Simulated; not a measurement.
# Ti2Pd4Tb4, PBE: a self-consistent calculation at fixed positions

Program: an electronic-structure code (development build), plane waves with its own PAW datasets. The cell is a known structure type with other elements put in, at an estimated volume. It was generated, and needn't be a real material.

## Input

Lengths are in Å, energies in eV and positions fractional. Keys for the starting density, mixing and convergence are left out.

```yaml
crystal:
  lattice:
    - [7.60959024, 0.0, 0.0]
    - [0.0, 7.60959024, 0.0]
    - [0.0, 0.0, 3.7975101]
  atoms:
    - { symbol: Ti, position: [0.0, 0.0, 0.0], spin: 1.0 }
    - { symbol: Ti, position: [0.5, 0.5, 0.0], spin: -1.0 }
    - { symbol: Pd, position: [0.36806, 0.86806, 0.0], spin: 1.0 }
    - { symbol: Pd, position: [0.13194, 0.36806, 0.0], spin: -1.0 }
    - { symbol: Pd, position: [0.63194, 0.13194, 0.0], spin: 1.0 }
    - { symbol: Pd, position: [0.86806, 0.63194, 0.0], spin: -1.0 }
    - { symbol: Tb, position: [0.16867, 0.66867, 0.5], spin: 6.0 }
    - { symbol: Tb, position: [0.33133, 0.16867, 0.5], spin: -6.0 }
    - { symbol: Tb, position: [0.83133, 0.33133, 0.5], spin: 6.0 }
    - { symbol: Tb, position: [0.66867, 0.83133, 0.5], spin: -6.0 }
kpoints:
  mp_grid: { grid: [3, 3, 5], shift: [0.5, 0.5, 0.0] }
magnetization:
  spin_polarized: true
scf:
  occupations: { method: fermi_dirac }
hamiltonian:
  pseudopotentials: { kind: paw }
  xc: pbe
basis:
  ecutwfc: 420
```

## Result

- Free energy: -72670.9048 eV per cell, -7267.0905 eV per atom (its zero depends on the PAW datasets)
- Energy extrapolated to zero smearing: -72670.3573 eV per cell
- Valence electrons: 172
- k-points at the start of the run: 23 (the crystal's symmetry wasn't imposed)
- Spin: collinear
- Total spin moment of the cell: about 0.1 μB

Electrons near each atom are the smooth valence density's integral over a sphere (radii in Å: Ti 1.40, Pd 1.40, Tb 1.40). The spheres may overlap, only waves up to 11 Å⁻¹ are summed, and the values aren't ionic charges. The spin moments are the program's own, from other spheres that don't overlap.

| Atom | Electrons | Spin moment, μB |
|---|---|---|
| Ti 1 | 10.56 | 0.81 |
| Ti 2 | 10.56 | -0.81 |
| Pd 3 | 17.38 | 0.00 |
| Pd 4 | 17.38 | 0.00 |
| Pd 5 | 17.38 | 0.00 |
| Pd 6 | 17.38 | 0.00 |
| Tb 7 | 16.80 | 5.86 |
| Tb 8 | 16.80 | -5.86 |
| Tb 9 | 16.80 | 5.86 |
| Tb 10 | 16.80 | -5.86 |

Long-wave Fourier components of the smooth valence density, as its integral over the cell times exp(-iG·r), in electrons:

| h k l | d, Å | Re | Im |
|---|---|---|---|
| 1 1 0 | 5.381 | -23.5 | 0.00 |
| 1 -1 0 | 5.381 | -23.5 | 0.00 |
| 0 2 0 | 3.805 | -15.9 | 0.00 |
| 2 0 0 | 3.805 | -15.9 | 0.00 |
| 0 0 1 | 3.797 | 17.6 | 0.00 |
| 1 2 0 | 3.403 | -0.04 | 0.00 |
| 1 -2 0 | 3.403 | 0.04 | 0.00 |
| 2 1 0 | 3.403 | 0.04 | 0.00 |
| 2 -1 0 | 3.403 | -0.04 | 0.00 |
| 1 1 1 | 3.103 | 4.26 | 0.00 |
| 1 1 -1 | 3.103 | 4.26 | 0.00 |
| 1 -1 1 | 3.103 | 4.26 | 0.00 |
| 1 -1 -1 | 3.103 | 4.26 | 0.00 |
| 2 2 0 | 2.690 | 24.9 | 0.00 |

A later search on this cell and these settings reached a state 5.0 meV per atom lower, so the state above isn't the ground state. An open f shell has many self-consistent states, and a run often ends in a higher one.
